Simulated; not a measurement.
# O2Al2Sr3, PBE: a self-consistent calculation at fixed positions

Program: an electronic-structure code (development build), plane waves with its own PAW datasets. The cell is a known structure type with other elements put in, at an estimated volume. It was generated, and needn't be a real material.

## Input

Lengths are in Å, energies in eV and positions fractional. Keys for the starting density, mixing and convergence are left out.

```yaml
crystal:
  lattice:
    - [0.0, 0.0, 4.703884]
    - [3.967836, 0.0, 0.0]
    - [1.983918, 9.257146, -2.351942]
  atoms:
    - { symbol: O, position: [0.361, 0.639, 0.722] }
    - { symbol: O, position: [0.639, 0.361, 0.278] }
    - { symbol: Al, position: [0.434, 0.066, 0.868] }
    - { symbol: Al, position: [0.566, 0.934, 0.132] }
    - { symbol: Sr, position: [0.0, 0.5, 0.0] }
    - { symbol: Sr, position: [0.185, 0.815, 0.37] }
    - { symbol: Sr, position: [0.815, 0.185, 0.63] }
kpoints:
  mp_grid: { grid: [4, 5, 2], shift: [0.0, 0.5, 0.5] }
magnetization:
  spin_polarized: false
scf:
  occupations: { method: fermi_dirac }
  lower_state_search: "off"
hamiltonian:
  pseudopotentials: { kind: paw }
  xc: pbe
basis:
  ecutwfc: 420
```

## Result

- Free energy: -12842.2101 eV per cell, -1834.6014 eV per atom (its zero depends on the PAW datasets)
- Energy extrapolated to zero smearing: -12842.1229 eV per cell
- Valence electrons: 48
- k-points at the start of the run: 20
- Spin: not polarised

Electrons near each atom are the smooth valence density's integral over a sphere (radii in Å: O 0.95, Al 1.40, Sr 1.40). The spheres may overlap, only waves up to 11 Å⁻¹ are summed, and the values aren't ionic charges.

| Atom | Electrons |
|---|---|
| O 1 | 5.41 |
| O 2 | 5.41 |
| Al 3 | 1.98 |
| Al 4 | 1.98 |
| Sr 5 | 8.09 |
| Sr 6 | 8.00 |
| Sr 7 | 8.00 |

Long-wave Fourier components of the smooth valence density, as its integral over the cell times exp(-iG·r), in electrons:

| h k l | d, Å | Re | Im |
|---|---|---|---|
| 0 0 1 | 9.257 | -1.77 | 0.00 |
| 0 0 2 | 4.629 | -4.35 | 0.00 |
| 1 0 0 | 4.559 | 2.51 | 0.00 |
| 1 0 -1 | 4.559 | 2.51 | 0.00 |
| 0 1 0 | 3.880 | -5.58 | 0.00 |
| 0 1 1 | 3.880 | -5.58 | 0.00 |
| 1 0 1 | 3.741 | 3.18 | 0.00 |
| 1 0 -2 | 3.741 | 3.19 | 0.00 |
| 0 1 2 | 3.337 | -5.93 | 0.00 |
| 0 1 -1 | 3.337 | -5.93 | 0.00 |
| 0 0 3 | 3.086 | 16.1 | 0.00 |
| 1 1 0 | 3.033 | 12.9 | 0.00 |
| 1 -1 -1 | 3.033 | 12.9 | 0.00 |
| 1 0 2 | 2.909 | 15.5 | 0.00 |

This state isn't known to be the ground state.
